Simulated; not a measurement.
# Dy4S4Au4, PBE: a self-consistent calculation at fixed positions

Program: an electronic-structure code (development build), plane waves with its own PAW datasets. The cell is a known structure type with other elements put in, at an estimated volume. It was generated, and needn't be a real material.

## Input

Lengths are in Å, energies in eV and positions fractional. Keys for the starting density, mixing and convergence are left out.

```yaml
crystal:
  lattice:
    - [6.13485701, 0.0, 0.0]
    - [3.06742851, -3.82918442, -6.30277993]
    - [3.06742851, 3.82918442, -6.30277993]
  atoms:
    - { symbol: Dy, position: [0.125, 0.5095, 0.2405] }
    - { symbol: Dy, position: [0.625, 0.0095, 0.7405] }
    - { symbol: Dy, position: [0.375, 0.9905, 0.2595] }
    - { symbol: Dy, position: [0.875, 0.4905, 0.7595] }
    - { symbol: S, position: [0.125, 0.0903, 0.6597] }
    - { symbol: S, position: [0.625, 0.5903, 0.1597] }
    - { symbol: S, position: [0.375, 0.4097, 0.8403] }
    - { symbol: S, position: [0.875, 0.9097, 0.3403] }
    - { symbol: Au, position: [0.0, 0.0, 0.0] }
    - { symbol: Au, position: [0.5, 0.5, 0.5] }
    - { symbol: Au, position: [0.25, 0.75, 0.75] }
    - { symbol: Au, position: [0.75, 0.25, 0.25] }
kpoints:
  mp_grid: { grid: [3, 3, 3], shift: [0.0, 0.5, 0.5] }
magnetization:
  spin_polarized: true
scf:
  occupations: { method: fermi_dirac }
hamiltonian:
  pseudopotentials: { kind: paw }
  xc: pbe
basis:
  ecutwfc: 420
```

## Result

- Free energy: -98634.8814 eV per cell, -8219.5734 eV per atom (its zero depends on the PAW datasets)
- Energy extrapolated to zero smearing: -98634.5389 eV per cell
- Valence electrons: 180
- k-points at the start of the run: 14 (the crystal's symmetry wasn't imposed)
- Spin: collinear
- Total spin moment of the cell: about 19.9 μB

Electrons near each atom are the smooth valence density's integral over a sphere (radii in Å: Dy 1.40, S 1.32, Au 1.40). The spheres may overlap, only waves up to 11 Å⁻¹ are summed, and the values aren't ionic charges. The spin moments are the program's own, from other spheres that don't overlap.

| Atom | Electrons | Spin moment, μB |
|---|---|---|
| Dy 1 | 17.72 | 4.56 |
| Dy 2 | 17.72 | 4.56 |
| Dy 3 | 17.72 | 4.56 |
| Dy 4 | 17.72 | 4.56 |
| S 5 | 5.54 | 0.02 |
| S 6 | 5.54 | 0.02 |
| S 7 | 5.54 | 0.02 |
| S 8 | 5.54 | 0.02 |
| Au 9 | 18.05 | 0.01 |
| Au 10 | 18.05 | 0.01 |
| Au 11 | 18.05 | 0.01 |
| Au 12 | 18.05 | 0.01 |

Long-wave Fourier components of the smooth valence density, as its integral over the cell times exp(-iG·r), in electrons:

| h k l | d, Å | Re | Im |
|---|---|---|---|
| 1 0 1 | 4.788 | 23.1 | 0.00 |
| 1 1 0 | 4.788 | 23.1 | 0.00 |
| 0 1 -1 | 3.829 | 35.8 | 0.00 |
| 1 1 2 | 3.813 | 29.6 | 0.00 |
| 1 2 1 | 3.813 | -29.6 | 0.00 |
| 1 0 -1 | 3.813 | 29.6 | 0.00 |
| 1 -1 0 | 3.813 | -29.6 | 0.00 |
| 0 0 2 | 3.273 | -57.7 | 0.00 |
| 0 2 0 | 3.273 | 57.7 | 0.00 |
| 0 2 2 | 3.151 | -14.8 | 0.00 |
| 2 1 1 | 3.067 | 109 | 0.00 |
| 1 2 3 | 2.632 | 69.7 | 0.00 |
| 1 3 2 | 2.632 | 69.7 | 0.00 |
| 1 -2 -1 | 2.632 | 69.8 | 0.00 |

This state isn't known to be the ground state. An open f shell has many self-consistent states, and a run often ends in a higher one.
